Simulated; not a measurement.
# Sb2Ho6Fe, PBE: a self-consistent calculation at fixed positions

Program: an electronic-structure code (development build), plane waves with its own PAW datasets. The cell is strained, with displaced atoms. It was generated, and needn't be a real material.

## Input

Lengths are in Å, energies in eV and positions fractional. Keys for the starting density, mixing and convergence are left out.

```yaml
crystal:
  lattice:
    - [8.288907, 0.015544, 0.122163]
    - [-4.130992, 7.011824, -0.110226]
    - [0.062554, -0.029058, 4.144749]
  atoms:
    - { symbol: Sb, position: [0.297383, 0.653106, 0.047351] }
    - { symbol: Sb, position: [0.664942, 0.346317, 0.076613] }
    - { symbol: Ho, position: [0.601901, 0.006918, 0.495061] }
    - { symbol: Ho, position: [0.387222, 0.410576, 0.450496] }
    - { symbol: Ho, position: [0.019487, 0.643431, 0.503694] }
    - { symbol: Fe, position: [0.019206, 0.04465, 0.522081] }
    - { symbol: Ho, position: [0.216147, 0.979117, 0.05307] }
    - { symbol: Ho, position: [0.748513, 0.735305, 0.074061] }
    - { symbol: Ho, position: [0.982921, 0.191658, 0.03397] }
kpoints:
  mp_grid: { grid: [3, 3, 4], shift: [0.5, 0.0, 0.0] }
magnetization:
  spin_polarized: false
scf:
  occupations: { method: fermi_dirac }
  lower_state_search: "off"
hamiltonian:
  pseudopotentials: { kind: paw }
  xc: pbe
basis:
  ecutwfc: 420
```

## Result

- Free energy: -85354.7246 eV per cell, -9483.8583 eV per atom (its zero depends on the PAW datasets)
- Energy extrapolated to zero smearing: -85352.7897 eV per cell
- Valence electrons: 172
- k-points at the start of the run: 19
- Spin: not polarised

Electrons near each atom are the smooth valence density's integral over a sphere (radii in Å: Sb 1.40, Ho 1.40, Fe 1.40). The spheres may overlap, only waves up to 11 Å⁻¹ are summed, and the values aren't ionic charges.

| Atom | Electrons |
|---|---|
| Sb 1 | 13.30 |
| Sb 2 | 13.26 |
| Ho 3 | 18.92 |
| Ho 4 | 18.99 |
| Ho 5 | 19.02 |
| Fe 6 | 15.78 |
| Ho 7 | 19.10 |
| Ho 8 | 19.05 |
| Ho 9 | 19.21 |

Long-wave Fourier components of the smooth valence density, as its integral over the cell times exp(-iG·r), in electrons:

| h k l | d, Å | Re | Im |
|---|---|---|---|
| 1 0 0 | 7.149 | 16.2 | -4.01 |
| 1 -1 0 | 7.123 | 16.0 | -1.30 |
| 0 1 0 | 7.019 | 14.2 | 3.43 |
| 0 0 1 | 4.143 | 5.13 | -27.9 |
| 2 -1 0 | 4.143 | 4.85 | -4.28 |
| 1 1 0 | 4.082 | 14.6 | 5.63 |
| 1 -2 0 | 4.067 | -12.9 | 16.7 |
| 1 -1 1 | 3.634 | 1.84 | -10.6 |
| 1 0 1 | 3.614 | 6.79 | 8.43 |
| 0 1 -1 | 3.590 | 1.20 | -1.84 |
| 2 0 0 | 3.574 | 5.96 | -12.8 |
| 2 -2 0 | 3.562 | 9.94 | 9.76 |
| 1 0 -1 | 3.556 | 4.73 | -1.78 |
| 0 1 1 | 3.546 | 2.61 | 5.92 |

This state isn't known to be the ground state.
